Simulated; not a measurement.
# Mn2Cs2C6N6, a composed functional: a self-consistent calculation at fixed positions

Program: an electronic-structure code (development build), plane waves with its own PAW datasets. The cell matches entry 4314775 of the Crystallography Open Database, at 1.043 times its volume per atom.

## Input

Lengths are in Å, energies in eV and positions fractional. Keys for the starting density, mixing and convergence are left out.

```yaml
crystal:
  lattice:
    - [0.0, 5.37740227, 5.37740227]
    - [5.37740227, 0.0, 5.37740227]
    - [5.37740227, 5.37740227, 0.0]
  atoms:
    - { symbol: Mn, position: [0.0, 0.0, 0.0] }
    - { symbol: Mn, position: [0.5, 0.5, 0.5] }
    - { symbol: Cs, position: [0.25, 0.25, 0.25] }
    - { symbol: Cs, position: [0.75, 0.75, 0.75] }
    - { symbol: C, position: [0.68214, 0.31786, 0.31786] }
    - { symbol: C, position: [0.31786, 0.68214, 0.31786] }
    - { symbol: C, position: [0.31786, 0.68214, 0.68214] }
    - { symbol: C, position: [0.68214, 0.31786, 0.68214] }
    - { symbol: C, position: [0.31786, 0.31786, 0.68214] }
    - { symbol: C, position: [0.68214, 0.68214, 0.31786] }
    - { symbol: "N", position: [0.79359, 0.20641, 0.20641] }
    - { symbol: "N", position: [0.20641, 0.79359, 0.20641] }
    - { symbol: "N", position: [0.20641, 0.79359, 0.79359] }
    - { symbol: "N", position: [0.79359, 0.20641, 0.79359] }
    - { symbol: "N", position: [0.20641, 0.20641, 0.79359] }
    - { symbol: "N", position: [0.79359, 0.79359, 0.20641] }
kpoints:
  mp_grid: { grid: [3, 3, 3], shift: [0.0, 0.0, 0.0] }
magnetization:
  spin_polarized: false
scf:
  occupations: { method: fermi_dirac }
  lower_state_search: "off"
hamiltonian:
  pseudopotentials: { kind: paw }
  xc: { exchange: pbe, correlation: pbe }
basis:
  ecutwfc: 420
```

## Result

- Free energy: -22949.0139 eV per cell, -1434.3134 eV per atom (its zero depends on the PAW datasets)
- Energy extrapolated to zero smearing: -22948.8388 eV per cell
- Valence electrons: 102
- k-points at the start of the run: 4
- Spin: not polarised

Electrons near each atom are the smooth valence density's integral over a sphere (radii in Å: Mn 1.40, Cs 1.40, C 1.06, N 1.02). The spheres may overlap, only waves up to 11 Å⁻¹ are summed, and the values aren't ionic charges.

| Atom | Electrons |
|---|---|
| Mn 1 | 14.13 |
| Mn 2 | 15.87 |
| Cs 3 | 6.67 |
| Cs 4 | 6.67 |
| C 5 | 4.50 |
| C 6 | 4.50 |
| C 7 | 4.50 |
| C 8 | 4.50 |
| C 9 | 4.50 |
| C 10 | 4.50 |
| N 11 | 5.24 |
| N 12 | 5.24 |
| N 13 | 5.24 |
| N 14 | 5.24 |
| N 15 | 5.24 |
| N 16 | 5.24 |

Long-wave Fourier components of the smooth valence density, as its integral over the cell times exp(-iG·r), in electrons:

| h k l | d, Å | Re | Im |
|---|---|---|---|
| 0 0 1 | 6.209 | -1.36 | 0.00 |
| 0 1 0 | 6.209 | -1.36 | 0.00 |
| 1 0 0 | 6.209 | -1.36 | 0.00 |
| 1 1 1 | 6.209 | -1.36 | 0.00 |
| 0 1 1 | 5.377 | 33.4 | 0.00 |
| 1 0 1 | 5.377 | 33.4 | 0.00 |
| 1 1 0 | 5.377 | 33.4 | 0.00 |
| 0 1 -1 | 3.802 | 24.9 | 0.00 |
| 1 0 -1 | 3.802 | 24.9 | 0.00 |
| 1 1 2 | 3.802 | 24.9 | 0.00 |
| 1 2 1 | 3.802 | 24.9 | 0.00 |
| 1 -1 0 | 3.802 | 24.9 | 0.00 |
| 2 1 1 | 3.802 | 24.9 | 0.00 |
| 0 1 2 | 3.243 | -0.96 | 0.00 |

This state isn't known to be the ground state.
